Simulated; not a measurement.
# B2Ag2La2, PBE: a self-consistent calculation at fixed positions

Program: an electronic-structure code (development build), plane waves with its own PAW datasets. The cell is a known structure type with other elements put in, then strained and with its atoms displaced. It was generated, and needn't be a real material.

## Input

Lengths are in Å, energies in eV and positions fractional. Keys for the starting density, mixing and convergence are left out.

```yaml
crystal:
  lattice:
    - [2.150261, 3.830355, 0.091459]
    - [-2.076802, 3.787944, -0.017296]
    - [0.188393, 0.074172, 7.82689]
  atoms:
    - { symbol: B, position: [0.384966, 0.253036, 0.493348] }
    - { symbol: B, position: [0.662919, 0.733731, 0.947509] }
    - { symbol: Ag, position: [0.322876, 0.403085, 0.020375] }
    - { symbol: Ag, position: [0.636232, 0.740027, 0.502077] }
    - { symbol: La, position: [0.006401, 0.995236, 0.229899] }
    - { symbol: La, position: [0.963956, 0.995579, 0.741696] }
kpoints:
  mp_grid: { grid: [5, 5, 3], shift: [0.5, 0.5, 0.0] }
magnetization:
  spin_polarized: false
scf:
  occupations: { method: fermi_dirac }
  lower_state_search: "off"
hamiltonian:
  pseudopotentials: { kind: paw }
  xc: pbe
basis:
  ecutwfc: 420
```

## Result

- Free energy: -27990.6295 eV per cell, -4665.1049 eV per atom (its zero depends on the PAW datasets)
- Energy extrapolated to zero smearing: -27990.5392 eV per cell
- Valence electrons: 66
- k-points at the start of the run: 38
- Spin: not polarised

Electrons near each atom are the smooth valence density's integral over a sphere (radii in Å: B 1.15, Ag 1.40, La 1.40). The spheres may overlap, only waves up to 11 Å⁻¹ are summed, and the values aren't ionic charges.

| Atom | Electrons |
|---|---|
| B 1 | 2.68 |
| B 2 | 2.37 |
| Ag 3 | 18.24 |
| Ag 4 | 18.40 |
| La 5 | 8.23 |
| La 6 | 8.23 |

Long-wave Fourier components of the smooth valence density, as its integral over the cell times exp(-iG·r), in electrons:

| h k l | d, Å | Re | Im |
|---|---|---|---|
| 0 0 1 | 7.818 | 0.41 | -1.18 |
| 0 0 2 | 3.909 | 21.1 | -4.81 |
| 1 1 0 | 3.808 | -4.26 | 5.90 |
| 1 0 0 | 3.723 | -7.37 | -0.66 |
| 0 1 0 | 3.664 | -2.06 | 6.43 |
| 1 1 1 | 3.449 | 8.97 | 20.5 |
| 1 0 1 | 3.432 | 0.23 | -19.9 |
| 1 1 -1 | 3.399 | 6.90 | 21.1 |
| 0 1 -1 | 3.362 | -8.20 | -19.5 |
| 1 0 -1 | 3.295 | 7.11 | -20.2 |
| 0 1 1 | 3.275 | -11.6 | -16.4 |
| 1 0 2 | 2.770 | -23.8 | -2.10 |
| 1 1 2 | 2.753 | -14.9 | 1.40 |
| 0 1 -2 | 2.720 | -14.6 | 3.55 |

This state isn't known to be the ground state.
